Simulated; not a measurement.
# CaTa, PBEsol with spin-orbit coupling: a self-consistent calculation at fixed positions

Program: an electronic-structure code (development build), plane waves with its own PAW datasets. The cell is a known structure type with other elements put in, then strained and with its atoms displaced. It was generated, and needn't be a real material.

## Input

Lengths are in Å, energies in eV and positions fractional. Keys for the starting density, mixing and convergence are left out.

```yaml
crystal:
  lattice:
    - [3.423253, 0.003396, -0.001377]
    - [0.003396, 3.372539, -0.003365]
    - [-0.001529, -0.003735, 3.731216]
  atoms:
    - { symbol: Ca, position: [0.980707, 0.996686, 0.979664] }
    - { symbol: Ta, position: [0.456591, 0.537812, 0.534856] }
kpoints:
  mp_grid: { grid: [5, 5, 5], shift: [0.0, 0.0, 0.5] }
magnetization:
  noncollinear: true
  spin_orbit: true
scf:
  occupations: { method: fermi_dirac }
hamiltonian:
  pseudopotentials: { kind: paw_fr }
  xc: pbesol
basis:
  ecutwfc: 420
```

## Result

- Free energy: -11619.5347 eV per cell, -5809.7674 eV per atom (its zero depends on the PAW datasets)
- Energy extrapolated to zero smearing: -11619.4905 eV per cell
- Valence electrons: 23
- k-points at the start of the run: 63
- Spin: spinor wavefunctions, with every site's spin moment under 0.01 μB

Electrons near each atom are the smooth valence density's integral over a sphere (radii in Å: Ca 1.40, Ta 1.40). The spheres may overlap, only waves up to 11 Å⁻¹ are summed, and the values aren't ionic charges.

| Atom | Electrons |
|---|---|
| Ca 1 | 8.87 |
| Ta 2 | 11.07 |

Long-wave Fourier components of the smooth valence density, as its integral over the cell times exp(-iG·r), in electrons:

| h k l | d, Å | Re | Im |
|---|---|---|---|
| 0 0 1 | 3.731 | -1.32 | 2.64 |
| 1 0 0 | 3.423 | -1.01 | -1.27 |
| 0 1 0 | 3.373 | -0.99 | 1.87 |
| 1 0 -1 | 2.523 | 9.30 | 2.41 |
| 1 0 1 | 2.521 | 9.75 | 1.44 |
| 0 1 -1 | 2.505 | 9.79 | -0.59 |
| 0 1 1 | 2.499 | 9.21 | -1.55 |
| 1 1 0 | 2.405 | 9.30 | 0.81 |
| 1 -1 0 | 2.400 | 8.68 | 2.80 |
| 1 1 -1 | 2.023 | 0.25 | -0.80 |
| 1 1 1 | 2.020 | 0.08 | 1.58 |
| 1 -1 1 | 2.019 | 0.20 | -0.20 |
| 1 -1 -1 | 2.018 | 1.03 | -2.39 |
| 0 0 2 | 1.866 | 5.89 | -0.50 |

This state isn't known to be the ground state.
